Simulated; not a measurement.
# Mg3Li3Ga3, r2SCAN: a self-consistent calculation at fixed positions

Program: an electronic-structure code (development build), plane waves with its own PAW datasets. The cell is a known structure type with other elements put in, then strained and with its atoms displaced. It was generated, and needn't be a real material.

## Input

Lengths are in Å, energies in eV and positions fractional. Keys for the starting density, mixing and convergence are left out.

```yaml
crystal:
  lattice:
    - [3.398955, 5.627755, -0.041728]
    - [-3.473328, 5.670695, 0.014447]
    - [-0.034237, -0.009599, 4.087787]
  atoms:
    - { symbol: Mg, position: [0.234625, 0.788368, 0.501203] }
    - { symbol: Mg, position: [0.746932, 0.025726, 0.564576] }
    - { symbol: Mg, position: [0.999874, 0.238532, 0.47182] }
    - { symbol: Li, position: [0.560741, 0.389113, 0.000363] }
    - { symbol: Li, position: [0.410965, 0.956275, 0.012089] }
    - { symbol: Li, position: [0.028305, 0.549734, 0.020161] }
    - { symbol: Ga, position: [0.643774, 0.672065, 0.474884] }
    - { symbol: Ga, position: [0.332146, 0.328356, 0.503488] }
    - { symbol: Ga, position: [0.005005, 0.992979, 0.04081] }
kpoints:
  mp_grid: { grid: [3, 3, 5], shift: [0.5, 0.5, 0.0] }
magnetization:
  spin_polarized: false
scf:
  occupations: { method: methfessel_paxton, width: 0.022 }
  lower_state_search: "off"
hamiltonian:
  pseudopotentials: { kind: paw }
  xc: r2scan
basis:
  ecutwfc: 500
```

## Result

- Free energy: -17764.6379 eV per cell, -1973.8487 eV per atom (its zero depends on the PAW datasets)
- Energy extrapolated to zero smearing: -17764.6376 eV per cell
- Valence electrons: 78
- k-points at the start of the run: 23
- Spin: not polarised

Electrons near each atom are the smooth valence density's integral over a sphere (radii in Å: Mg 1.40, Li 1.40, Ga 1.40). The spheres may overlap, only waves up to 11 Å⁻¹ are summed, and the values aren't ionic charges.

| Atom | Electrons |
|---|---|
| Mg 1 | 9.26 |
| Mg 2 | 9.17 |
| Mg 3 | 9.22 |
| Li 4 | 2.70 |
| Li 5 | 2.79 |
| Li 6 | 2.63 |
| Ga 7 | 11.96 |
| Ga 8 | 12.03 |
| Ga 9 | 12.38 |

Long-wave Fourier components of the smooth valence density, as its integral over the cell times exp(-iG·r), in electrons:

| h k l | d, Å | Re | Im |
|---|---|---|---|
| 0 1 0 | 5.904 | 10.3 | -1.31 |
| 1 0 0 | 5.837 | 6.28 | -2.18 |
| 1 1 0 | 5.649 | 9.91 | -1.89 |
| 0 0 1 | 4.087 | -27.4 | -2.76 |
| 1 -1 0 | 3.436 | 18.3 | 10.5 |
| 0 1 1 | 3.379 | 8.76 | 2.63 |
| 1 0 -1 | 3.375 | 12.3 | 3.68 |
| 0 1 -1 | 3.342 | 6.98 | 0.52 |
| 1 0 1 | 3.322 | 8.73 | -2.57 |
| 1 2 0 | 3.321 | 26.0 | 9.95 |
| 1 1 -1 | 3.319 | 14.0 | 3.63 |
| 1 1 1 | 3.304 | 2.47 | 1.09 |
| 2 1 0 | 3.285 | 18.1 | -7.86 |
| 0 2 0 | 2.952 | -4.12 | 2.53 |

This state isn't known to be the ground state.
